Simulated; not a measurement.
# Bi2O4Br2Sr2, r2SCAN: a self-consistent calculation at fixed positions

Program: an electronic-structure code (development build), plane waves with its own PAW datasets. The cell is disordered. It was generated, and needn't be a real material.

## Input

Lengths are in Å, energies in eV and positions fractional. Keys for the starting density, mixing and convergence are left out.

```yaml
crystal:
  lattice:
    - [4.823429, -0.982433, -0.808194]
    - [0.245994, 6.419375, -0.174471]
    - [0.299168, 0.562498, 7.355965]
  atoms:
    - { symbol: Bi, position: [0.704882, 0.476341, 0.497169] }
    - { symbol: Bi, position: [0.581895, 0.488167, 0.89728] }
    - { symbol: O, position: [0.196769, 0.779434, 0.466388] }
    - { symbol: O, position: [0.146189, 0.65552, 0.90057] }
    - { symbol: O, position: [0.614044, 0.095148, 0.963646] }
    - { symbol: O, position: [0.794898, 0.840265, 0.04266] }
    - { symbol: Br, position: [0.781706, 0.912582, 0.354271] }
    - { symbol: Br, position: [0.268446, 0.875294, 0.158478] }
    - { symbol: Sr, position: [0.07678, 0.072821, 0.754084] }
    - { symbol: Sr, position: [0.116325, 0.344278, 0.198941] }
kpoints:
  mp_grid: { grid: [4, 3, 3], shift: [0.0, 0.5, 0.0] }
magnetization:
  spin_polarized: false
scf:
  occupations: { method: fermi_dirac, width: 0.0535 }
  lower_state_search: "off"
hamiltonian:
  pseudopotentials: { kind: paw }
  xc: r2scan
basis:
  ecutwfc: 500
```

## Result

- Free energy: -39783.8082 eV per cell, -3978.3808 eV per atom (its zero depends on the PAW datasets)
- Energy extrapolated to zero smearing: -39783.7797 eV per cell
- Valence electrons: 88
- k-points at the start of the run: 19
- Spin: not polarised

Electrons near each atom are the smooth valence density's integral over a sphere (radii in Å: Bi 1.40, O 0.95, Br 1.40, Sr 1.40). The spheres may overlap, only waves up to 11 Å⁻¹ are summed, and the values aren't ionic charges.

| Atom | Electrons |
|---|---|
| Bi 1 | 12.76 |
| Bi 2 | 12.63 |
| O 3 | 5.36 |
| O 4 | 5.43 |
| O 5 | 5.41 |
| O 6 | 5.38 |
| Br 7 | 6.05 |
| Br 8 | 5.94 |
| Sr 9 | 7.91 |
| Sr 10 | 7.96 |

Long-wave Fourier components of the smooth valence density, as the integral over the cell of the density times exp(-iG·r), in electrons:

| h k l | d, Å | Re | Im |
|---|---|---|---|
| 0 0 1 | 7.310 | 9.92 | 0.31 |
| 0 1 0 | 6.346 | -7.90 | 6.16 |
| 1 0 0 | 4.885 | 1.11 | 7.92 |
| 0 1 1 | 4.865 | 7.63 | -5.48 |
| 0 1 -1 | 4.723 | 1.00 | 3.98 |
| 1 0 -1 | 4.333 | -2.88 | 1.47 |
| 1 -1 0 | 4.186 | 6.49 | -10.3 |
| 1 -1 -1 | 3.859 | -6.77 | 2.27 |
| 1 0 1 | 3.836 | -6.76 | -6.06 |
| 0 0 2 | 3.655 | 14.3 | 13.0 |
| 1 1 0 | 3.618 | 13.4 | -3.71 |
| 1 -1 1 | 3.442 | 10.2 | 12.6 |
| 1 1 -1 | 3.351 | -7.37 | -0.04 |
| 0 1 2 | 3.209 | -12.6 | 1.59 |

This state isn't known to be the ground state.
